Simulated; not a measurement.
# Er4In2Ge3Sn, a composed functional: a self-consistent calculation at fixed positions

Program: an electronic-structure code (development build), plane waves with its own PAW datasets. The cell is a crystal's, with a point defect. It was generated, and needn't be a real material.

## Input

Lengths are in Å, energies in eV and positions fractional. Keys for the starting density, mixing and convergence are left out.

```yaml
crystal:
  lattice:
    - [7.145665, 0.001686, -0.007957]
    - [0.001686, 7.148002, 0.021111]
    - [-0.004585, 0.012166, 4.123445]
  atoms:
    - { symbol: Er, position: [0.180594, 0.686952, 0.479216] }
    - { symbol: Er, position: [0.313751, 0.172002, 0.479385] }
    - { symbol: Er, position: [0.811608, 0.343385, 0.50665] }
    - { symbol: Er, position: [0.679876, 0.807013, 0.529333] }
    - { symbol: In, position: [0.010896, 0.986953, 0.985863] }
    - { symbol: In, position: [0.495154, 0.476754, 0.989271] }
    - { symbol: Ge, position: [0.383712, 0.896273, 0.000845] }
    - { symbol: Ge, position: [0.139111, 0.367599, 0.98941] }
    - { symbol: Sn, position: [0.62466, 0.135378, 0.991963] }
    - { symbol: Ge, position: [0.875089, 0.640209, 0.004523] }
kpoints:
  mp_grid: { grid: [3, 3, 5], shift: [0.0, 0.0, 0.5] }
magnetization:
  spin_polarized: false
scf:
  occupations: { method: fermi_dirac }
  lower_state_search: "off"
hamiltonian:
  pseudopotentials: { kind: paw }
  xc:
    exchange: { pbe: { weight: 1.0, kappa: 1.085, mu: 0.2461 } }
    correlation: lyp
basis:
  ecutwfc: 420
```

## Result

- Free energy: -78695.3298 eV per cell, -7869.5330 eV per atom (its zero depends on the PAW datasets)
- Energy extrapolated to zero smearing: -78694.2769 eV per cell
- Valence electrons: 170
- k-points at the start of the run: 23
- Spin: not polarised

Electrons near each atom are the smooth valence density's integral over a sphere (radii in Å: Er 1.40, In 1.40, Ge 1.40, Sn 1.40). The spheres may overlap, only waves up to 11 Å⁻¹ are summed, and the values aren't ionic charges.

| Atom | Electrons |
|---|---|
| Er 1 | 20.10 |
| Er 2 | 20.19 |
| Er 3 | 20.18 |
| Er 4 | 20.17 |
| In 5 | 11.64 |
| In 6 | 11.70 |
| Ge 7 | 13.31 |
| Ge 8 | 13.17 |
| Sn 9 | 12.76 |
| Ge 10 | 13.23 |

Long-wave Fourier components of the smooth valence density, as its integral over the cell times exp(-iG·r), in electrons:

| h k l | d, Å | Re | Im |
|---|---|---|---|
| 0 1 0 | 7.148 | -0.70 | 1.01 |
| 1 0 0 | 7.146 | -1.40 | -1.69 |
| 1 1 0 | 5.055 | -19.0 | -1.77 |
| 1 -1 0 | 5.052 | -11.9 | -10.1 |
| 0 0 1 | 4.123 | -5.41 | 1.79 |
| 0 1 1 | 3.581 | 1.82 | -2.17 |
| 1 0 -1 | 3.575 | 6.63 | -1.06 |
| 0 2 0 | 3.574 | -23.2 | 5.64 |
| 2 0 0 | 3.573 | -26.8 | -1.21 |
| 1 0 1 | 3.568 | -6.82 | -2.97 |
| 0 1 -1 | 3.563 | 3.72 | -3.48 |
| 1 -1 -1 | 3.204 | 13.8 | -1.91 |
| 1 1 1 | 3.199 | 7.05 | 4.66 |
| 1 2 0 | 3.197 | -17.2 | -3.75 |

This state isn't known to be the ground state.
